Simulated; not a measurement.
# Nb4Ir4Ge4, PBE: a self-consistent calculation at fixed positions

Program: an electronic-structure code (development build), plane waves with its own PAW datasets. The cell is disordered. It was generated, and needn't be a real material.

## Input

Lengths are in Å, energies in eV and positions fractional. Keys for the starting density, mixing and convergence are left out.

```yaml
crystal:
  lattice:
    - [5.61133, -0.37568, -0.817483]
    - [1.211207, 6.146858, -0.471417]
    - [-1.585105, 0.049139, 6.303685]
  atoms:
    - { symbol: Nb, position: [0.552774, 0.966054, 0.75347] }
    - { symbol: Nb, position: [0.269911, 0.353294, 0.830135] }
    - { symbol: Nb, position: [0.985025, 0.681763, 0.999402] }
    - { symbol: Nb, position: [0.894691, 0.682329, 0.465636] }
    - { symbol: Ir, position: [0.850041, 0.147162, 0.585526] }
    - { symbol: Ir, position: [0.905256, 0.250121, 0.997179] }
    - { symbol: Ir, position: [0.522081, 0.69941, 0.045837] }
    - { symbol: Ir, position: [0.428547, 0.040771, 0.278872] }
    - { symbol: Ge, position: [0.242064, 0.376933, 0.422175] }
    - { symbol: Ge, position: [0.581448, 0.385431, 0.266929] }
    - { symbol: Ge, position: [0.398852, 0.696374, 0.407495] }
    - { symbol: Ge, position: [0.011192, 0.99881, 0.294898] }
kpoints:
  mp_grid: { grid: [4, 3, 3], shift: [0.0, 0.5, 0.5] }
magnetization:
  spin_polarized: false
scf:
  occupations: { method: fermi_dirac }
  lower_state_search: "off"
hamiltonian:
  pseudopotentials: { kind: paw }
  xc: pbe
basis:
  ecutwfc: 420
```

## Result

- Free energy: -83127.0899 eV per cell, -6927.2575 eV per atom (its zero depends on the PAW datasets)
- Energy extrapolated to zero smearing: -83126.9174 eV per cell
- Valence electrons: 176
- k-points at the start of the run: 19
- Spin: not polarised

Electrons near each atom are the smooth valence density's integral over a sphere (radii in Å: Nb 1.40, Ir 1.40, Ge 1.40). The spheres may overlap, only waves up to 11 Å⁻¹ are summed, and the values aren't ionic charges.

| Atom | Electrons |
|---|---|
| Nb 1 | 11.31 |
| Nb 2 | 11.40 |
| Nb 3 | 11.28 |
| Nb 4 | 11.35 |
| Ir 5 | 16.11 |
| Ir 6 | 15.96 |
| Ir 7 | 16.11 |
| Ir 8 | 16.26 |
| Ge 9 | 13.38 |
| Ge 10 | 13.55 |
| Ge 11 | 13.61 |
| Ge 12 | 13.48 |

Long-wave Fourier components of the smooth valence density, as the integral over the cell of the density times exp(-iG·r), in electrons:

| h k l | d, Å | Re | Im |
|---|---|---|---|
| 0 1 0 | 6.210 | 3.63 | -7.98 |
| 0 0 1 | 5.997 | -7.03 | -29.9 |
| 1 0 0 | 5.228 | -6.96 | 1.44 |
| 1 0 -1 | 4.956 | 9.28 | -4.87 |
| 0 1 -1 | 4.464 | -14.6 | 2.68 |
| 1 1 0 | 4.217 | 4.96 | -2.98 |
| 1 1 -1 | 4.195 | 5.68 | 0.55 |
| 0 1 1 | 4.179 | -0.50 | 4.95 |
| 1 -1 0 | 3.812 | 3.70 | 24.5 |
| 1 -1 -1 | 3.616 | 16.0 | 10.3 |
| 1 0 1 | 3.369 | -7.08 | 17.6 |
| 1 0 -2 | 3.155 | 1.56 | 14.2 |
| 0 2 0 | 3.105 | -13.3 | -8.29 |
| 0 0 2 | 2.999 | 7.88 | 22.7 |

This state isn't known to be the ground state.
